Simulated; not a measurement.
# Fe2Cd4O2H2Na2, r2SCAN: a self-consistent calculation at fixed positions

Program: an electronic-structure code (development build), plane waves with its own PAW datasets. The cell is a stack of two films. It was generated, and needn't be a real material.

## Input

Lengths are in Å, energies in eV and positions fractional. Keys for the starting density, mixing and convergence are left out.

```yaml
crystal:
  lattice:
    - [4.075226, 0.007083, 0.023399]
    - [0.005924, 3.364549, 0.014646]
    - [0.087411, 0.065412, 15.074535]
  atoms:
    - { symbol: Fe, position: [0.694318, 0.603944, 0.24415] }
    - { symbol: Fe, position: [0.183312, 0.588961, 0.547366] }
    - { symbol: Cd, position: [0.682902, 0.013573, 0.047489] }
    - { symbol: Cd, position: [0.175396, 0.0134, 0.34781] }
    - { symbol: Cd, position: [0.17169, 0.150817, 0.149274] }
    - { symbol: Cd, position: [0.678714, 0.149847, 0.445029] }
    - { symbol: O, position: [0.035081, 0.273898, 0.70111] }
    - { symbol: O, position: [0.894139, 0.758611, 0.886472] }
    - { symbol: H, position: [0.980046, 0.277284, 0.755646] }
    - { symbol: H, position: [0.925159, 0.778898, 0.8307] }
    - { symbol: Na, position: [0.390739, 0.268073, 0.907047] }
    - { symbol: Na, position: [0.510654, 0.753763, 0.685444] }
kpoints:
  mp_grid: { grid: [5, 5, 2], shift: [0.5, 0.0, 0.5] }
magnetization:
  spin_polarized: false
scf:
  occupations: { method: fermi_dirac }
  lower_state_search: "off"
hamiltonian:
  pseudopotentials: { kind: paw }
  xc: r2scan
basis:
  ecutwfc: 500
```

## Result

- Free energy: -46182.0737 eV per cell, -3848.5061 eV per atom (its zero depends on the PAW datasets)
- Energy extrapolated to zero smearing: -46181.8865 eV per cell
- Valence electrons: 144
- k-points at the start of the run: 25
- Spin: not polarised

Electrons near each atom are the smooth valence density's integral over a sphere (radii in Å: Fe 1.40, Cd 1.40, O 0.95, H 0.66, Na 1.40). The spheres may overlap, only waves up to 11 Å⁻¹ are summed, and the values aren't ionic charges.

| Atom | Electrons |
|---|---|
| Fe 1 | 15.10 |
| Fe 2 | 14.97 |
| Cd 3 | 18.77 |
| Cd 4 | 18.83 |
| Cd 5 | 18.83 |
| Cd 6 | 18.81 |
| O 7 | 5.90 |
| O 8 | 5.91 |
| H 9 | 1.44 |
| H 10 | 1.43 |
| Na 11 | 8.28 |
| Na 12 | 8.26 |

Long-wave Fourier components of the smooth valence density, as its integral over the cell times exp(-iG·r), in electrons:

| h k l | d, Å | Re | Im |
|---|---|---|---|
| 0 0 1 | 15.073 | -6.83 | -31.1 |
| 0 0 2 | 7.537 | 7.63 | -3.53 |
| 0 0 3 | 5.024 | -1.58 | -7.69 |
| 1 0 0 | 4.075 | -0.28 | -0.68 |
| 1 0 1 | 3.945 | -1.69 | 8.27 |
| 1 0 -1 | 3.922 | -7.38 | 13.4 |
| 0 0 4 | 3.768 | -6.77 | 8.16 |
| 1 0 2 | 3.602 | -13.7 | 6.10 |
| 1 0 -2 | 3.567 | -1.77 | 9.62 |
| 0 1 0 | 3.364 | 24.8 | -12.0 |
| 0 1 1 | 3.290 | 1.24 | -25.0 |
| 0 1 -1 | 3.278 | 21.7 | 14.2 |
| 1 0 3 | 3.183 | 4.46 | 7.65 |
| 1 0 -3 | 3.147 | -19.5 | 2.81 |

This state isn't known to be the ground state.
